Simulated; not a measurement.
# O4S4, BLYP: a self-consistent calculation at fixed positions

Program: an electronic-structure code (development build), plane waves with its own PAW datasets. The cell is a known structure type with other elements put in, at an estimated volume. It was generated, and needn't be a real material.

## Input

Lengths are in Å, energies in eV and positions fractional. Keys for the starting density, mixing and convergence are left out.

```yaml
crystal:
  lattice:
    - [1.607883, 2.784935, 0.0]
    - [-1.607883, 2.784935, 0.0]
    - [0.0, 0.0, 13.903594]
  atoms:
    - { symbol: O, position: [0.33333, 0.33334, 0.17] }
    - { symbol: O, position: [0.66666, 0.66667, 0.67] }
    - { symbol: O, position: [0.33333, 0.33334, 0.33] }
    - { symbol: O, position: [0.66667, 0.66667, 0.83] }
    - { symbol: S, position: [0.33333, 0.33334, 0.6] }
    - { symbol: S, position: [0.66666, 0.66667, 0.1] }
    - { symbol: S, position: [0.33333, 0.33334, 0.9] }
    - { symbol: S, position: [0.66667, 0.66667, 0.4] }
kpoints:
  mp_grid: { grid: [6, 6, 2], shift: [0.0, 0.0, 0.0] }
magnetization:
  spin_polarized: false
scf:
  occupations: { method: cold, width: 0.0545 }
  lower_state_search: "off"
hamiltonian:
  pseudopotentials: { kind: paw }
  xc: blyp
basis:
  ecutwfc: 420
```

## Result

- Free energy: -5884.9035 eV per cell, -735.6129 eV per atom (its zero depends on the PAW datasets)
- Energy extrapolated to zero smearing: -5884.9021 eV per cell
- Valence electrons: 48
- k-points at the start of the run: 14
- Spin: not polarised

Electrons near each atom are the smooth valence density's integral over a sphere (radii in Å: O 0.95, S 1.32). The spheres may overlap, only waves up to 11 Å⁻¹ are summed, and the values aren't ionic charges.

| Atom | Electrons |
|---|---|
| O 1 | 5.38 |
| O 2 | 5.38 |
| O 3 | 5.38 |
| O 4 | 5.38 |
| S 5 | 4.94 |
| S 6 | 4.94 |
| S 7 | 4.94 |
| S 8 | 4.94 |

Long-wave Fourier components of the smooth valence density, as its integral over the cell times exp(-iG·r), in electrons:

| h k l | d, Å | Re | Im |
|---|---|---|---|
| 0 0 2 | 6.952 | -5.93 | 0.00 |
| 0 0 4 | 3.476 | -17.5 | 0.00 |
| 0 1 0 | 2.785 | -12.5 | 0.00 |
| 1 0 0 | 2.785 | -12.5 | 0.00 |
| 1 1 0 | 2.785 | -12.5 | 0.00 |
| 0 1 1 | 2.731 | -8.09 | 0.00 |
| 0 1 -1 | 2.731 | 8.09 | 0.00 |
| 1 0 1 | 2.731 | -8.09 | 0.00 |
| 1 0 -1 | 2.731 | 8.09 | 0.00 |
| 1 1 1 | 2.731 | 8.09 | 0.00 |
| 1 1 -1 | 2.731 | -8.09 | 0.00 |
| 0 1 2 | 2.585 | 3.01 | 0.00 |
| 0 1 -2 | 2.585 | 3.01 | 0.00 |
| 1 0 2 | 2.585 | 3.01 | 0.00 |

This state isn't known to be the ground state.
